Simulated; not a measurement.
# O2Se2La2Cu2, a composed functional: a self-consistent calculation at fixed positions

Program: an electronic-structure code (development build), plane waves with its own PAW datasets. The cell is a known structure type with other elements put in, at an estimated volume. It was generated, and needn't be a real material.

## Input

Lengths are in Å, energies in eV and positions fractional. Keys for the starting density, mixing and convergence are left out.

```yaml
crystal:
  lattice:
    - [4.098595, 0.0, 0.0]
    - [0.0, 4.098595, 0.0]
    - [0.0, 0.0, 8.735565]
  atoms:
    - { symbol: O, position: [0.25, 0.75, 0.0] }
    - { symbol: O, position: [0.75, 0.25, 0.0] }
    - { symbol: Se, position: [0.25, 0.25, 0.661] }
    - { symbol: Se, position: [0.75, 0.75, 0.339] }
    - { symbol: La, position: [0.25, 0.25, 0.1478] }
    - { symbol: La, position: [0.75, 0.75, 0.8522] }
    - { symbol: Cu, position: [0.25, 0.75, 0.5] }
    - { symbol: Cu, position: [0.75, 0.25, 0.5] }
kpoints:
  mp_grid: { grid: [3, 3, 1], shift: [0, 0, 0] }
magnetization:
  spin_polarized: false
scf:
  occupations: { method: fermi_dirac, width: 0.0996 }
hamiltonian:
  pseudopotentials: { kind: paw }
  xc: { exchange: pbe, correlation: pbe, exx: { coeff: 0.105 } }
basis:
  ecutwfc: 420
```

## Result

The hybrid ran on the mesh above. Its free energy and density were then corrected to a 5×5×2 mesh, by adding the change that a PBE run showed between the two meshes.

- Free energy: -37838.0578 eV per cell, -4729.7572 eV per atom (its zero depends on the PAW datasets)
- Valence electrons: 104
- k-points at the start of the run: 3
- Spin: not polarised

Electrons near each atom are the smooth valence density's integral over a sphere (radii in Å: O 0.95, Se 1.40, La 1.40, Cu 1.40). The spheres may overlap, only waves up to 11 Å⁻¹ are summed, and the values aren't ionic charges.

| Atom | Electrons |
|---|---|
| O 1 | 5.70 |
| O 2 | 5.70 |
| Se 3 | 15.16 |
| Se 4 | 15.16 |
| La 5 | 8.23 |
| La 6 | 8.23 |
| Cu 7 | 18.54 |
| Cu 8 | 18.54 |

Long-wave Fourier components of the smooth valence density, as its integral over the cell times exp(-iG·r), in electrons:

| h k l | d, Å | Re | Im |
|---|---|---|---|
| 0 0 1 | 8.736 | -29.6 | 0.00 |
| 0 0 2 | 4.368 | 28.8 | 0.00 |
| 0 1 1 | 3.711 | 12.2 | 0.00 |
| 0 1 -1 | 3.711 | -12.2 | 0.00 |
| 1 0 1 | 3.711 | 12.2 | 0.00 |
| 1 0 -1 | 3.711 | -12.2 | 0.00 |
| 0 1 2 | 2.989 | -27.2 | 0.00 |
| 0 1 -2 | 2.989 | 27.2 | 0.00 |
| 1 0 2 | 2.989 | -27.2 | 0.00 |
| 1 0 -2 | 2.989 | 27.2 | 0.00 |
| 0 0 3 | 2.912 | -5.76 | 0.00 |
| 1 1 0 | 2.898 | 8.82 | 0.00 |
| 1 -1 0 | 2.898 | -8.82 | 0.00 |
| 1 1 1 | 2.751 | -12.7 | 0.00 |

This state isn't known to be the ground state.
